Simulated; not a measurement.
# AuNaTi4O8, PBE +U: a self-consistent calculation at fixed positions

Program: an electronic-structure code (development build), plane waves with its own PAW datasets. The cell is a known structure type with other elements put in, at an estimated volume. It was generated, and needn't be a real material.

## Input

Lengths are in Å, energies in eV and positions fractional. Keys for the starting density, mixing and convergence are left out.

```yaml
crystal:
  lattice:
    - [0.0, 5.15713838, 0.0]
    - [5.15713838, 0.0, 0.0]
    - [2.57856869, 2.57856869, -6.68272842]
  atoms:
    - { symbol: Au, position: [0.0, 0.0, 0.0] }
    - { symbol: Na, position: [0.5, 0.5, 0.0] }
    - { symbol: Ti, position: [0.6178, 0.1178, 0.7644], spin: 1.0 }
    - { symbol: Ti, position: [0.1178, 0.6178, 0.7644], spin: 1.0 }
    - { symbol: Ti, position: [0.3822, 0.8822, 0.2356], spin: -1.0 }
    - { symbol: Ti, position: [0.8822, 0.3822, 0.2356], spin: -1.0 }
    - { symbol: O, position: [0.35, 0.35, 0.3] }
    - { symbol: O, position: [0.65, 0.65, 0.7] }
    - { symbol: O, position: [0.257, 0.257, 0.486] }
    - { symbol: O, position: [0.743, 0.743, 0.514] }
    - { symbol: O, position: [0.235, 0.235, 0.0] }
    - { symbol: O, position: [0.235, 0.765, 0.0] }
    - { symbol: O, position: [0.765, 0.765, 0.0] }
    - { symbol: O, position: [0.765, 0.235, 0.0] }
kpoints:
  mp_grid: { grid: [4, 4, 3], shift: [0.0, 0.0, 0.5] }
magnetization:
  spin_polarized: true
scf:
  occupations: { method: fermi_dirac }
hamiltonian:
  pseudopotentials: { kind: paw }
  xc: pbe
  hubbard: { projectors: atomic, sites: [{ species: Ti, l: d, u_eff: 3.3 }] }
basis:
  ecutwfc: 420
```

## Result

- Free energy: -29145.4371 eV per cell, -2081.8169 eV per atom (its zero depends on the PAW datasets)
- Energy extrapolated to zero smearing: -29145.4067 eV per cell
- Valence electrons: 124
- k-points at the start of the run: 26 (the crystal's symmetry wasn't imposed)
- Spin: collinear
- Total spin moment of the cell: about 0.2 μB

Electrons near each atom are the smooth valence density's integral over a sphere (radii in Å: Au 1.40, Na 1.40, Ti 1.40, O 0.95). The spheres may overlap, only waves up to 11 Å⁻¹ are summed, and the values aren't ionic charges. The spin moments are the program's own, from other spheres that don't overlap.

| Atom | Electrons | Spin moment, μB |
|---|---|---|
| Au 1 | 20.80 | 0.00 |
| Na 2 | 10.13 | 0.00 |
| Ti 3 | 10.50 | 1.51 |
| Ti 4 | 10.50 | 1.52 |
| Ti 5 | 10.48 | -1.46 |
| Ti 6 | 10.50 | -1.50 |
| O 7 | 6.10 | 0.03 |
| O 8 | 6.11 | 0.00 |
| O 9 | 6.00 | -0.03 |
| O 10 | 6.00 | 0.05 |
| O 11 | 6.00 | 0.01 |
| O 12 | 6.00 | 0.01 |
| O 13 | 6.00 | 0.01 |
| O 14 | 6.00 | 0.01 |

Long-wave Fourier components of the smooth valence density, as its integral over the cell times exp(-iG·r), in electrons:

| h k l | d, Å | Re | Im |
|---|---|---|---|
| 0 0 1 | 6.683 | 37.3 | 0.02 |
| 0 1 0 | 4.811 | 2.77 | -0.01 |
| 1 0 0 | 4.811 | 2.77 | 0.02 |
| 0 1 1 | 4.811 | 2.77 | 0.01 |
| 1 0 1 | 4.811 | 2.77 | -0.02 |
| 1 -1 0 | 3.647 | 7.16 | 0.00 |
| 1 1 1 | 3.647 | 7.16 | 0.00 |
| 0 1 -1 | 3.371 | 17.3 | -0.02 |
| 1 0 -1 | 3.371 | 17.3 | 0.01 |
| 0 1 2 | 3.371 | 17.3 | 0.02 |
| 1 0 2 | 3.371 | 17.3 | -0.01 |
| 0 0 2 | 3.341 | 9.49 | -0.02 |
| 1 1 0 | 3.201 | 4.50 | 0.02 |
| 1 -1 1 | 3.201 | 4.50 | -0.02 |

This state isn't known to be the ground state.
